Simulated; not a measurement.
# AgAsSe2, PBE: a self-consistent calculation at fixed positions

Program: an electronic-structure code (development build), plane waves with its own PAW datasets. The cell is strained, with displaced atoms. It was generated, and needn't be a real material. It carries a charge of +1 e.

## Input

Lengths are in Å, energies in eV and positions fractional. Keys for the starting density, mixing and convergence are left out.

```yaml
crystal:
  lattice:
    - [3.802003, 0.000403, -0.016741]
    - [-1.900652, 3.257013, -0.022292]
    - [-1.929928, 1.024108, 6.651777]
  atoms:
    - { symbol: Ag, position: [0.525895, 0.43079, 0.506044], spin: 0.25 }
    - { symbol: As, position: [0.988541, 0.988518, 0.018802], spin: 0.25 }
    - { symbol: Se, position: [0.261986, 0.705141, 0.791791], spin: 0.25 }
    - { symbol: Se, position: [0.732353, 0.272586, 0.200003], spin: 0.25 }
kpoints:
  mp_grid: { grid: [6, 6, 3], shift: [0.0, 0.5, 0.0] }
magnetization:
  spin_polarized: true
scf:
  occupations: { method: fermi_dirac, width: 0.0893 }
hamiltonian:
  pseudopotentials: { kind: paw }
  xc: pbe
basis:
  ecutwfc: 420
total_charge: 1.0
```

## Result

- Free energy: -23395.8573 eV per cell, -5848.9643 eV per atom (its zero depends on the PAW datasets)
- Energy extrapolated to zero smearing: -23395.8307 eV per cell
- Valence electrons: 65
- k-points at the start of the run: 54
- Spin: collinear, with every site's spin moment under 0.01 μB

Electrons near each atom are the smooth valence density's integral over a sphere (radii in Å: Ag 1.40, As 1.40, Se 1.40). The spheres may overlap, only waves up to 11 Å⁻¹ are summed, and the values aren't ionic charges.

| Atom | Electrons |
|---|---|
| Ag 1 | 17.73 |
| As 2 | 13.94 |
| Se 3 | 14.83 |
| Se 4 | 14.96 |

Long-wave Fourier components of the smooth valence density, as the integral over the cell of the density times exp(-iG·r), in electrons:

| h k l | d, Å | Re | Im |
|---|---|---|---|
| 0 0 1 | 6.653 | 4.42 | -0.68 |
| 0 0 2 | 3.326 | 4.50 | -4.45 |
| 1 -1 -1 | 3.239 | -0.52 | 8.21 |
| 1 0 0 | 3.231 | -4.80 | 2.86 |
| 0 1 0 | 3.224 | -6.38 | -5.17 |
| 1 0 -1 | 3.135 | 1.09 | 0.47 |
| 1 -1 0 | 3.121 | -0.24 | -6.20 |
| 0 1 1 | 3.079 | 0.07 | 2.42 |
| 0 1 -1 | 2.751 | 37.6 | 7.95 |
| 1 -1 -2 | 2.740 | 38.7 | -5.72 |
| 1 0 1 | 2.722 | 39.5 | -1.96 |
| 1 0 -2 | 2.557 | -11.6 | 3.95 |
| 1 -1 1 | 2.538 | -10.8 | 5.81 |
| 0 1 2 | 2.501 | -8.30 | -6.06 |

This state isn't known to be the ground state.
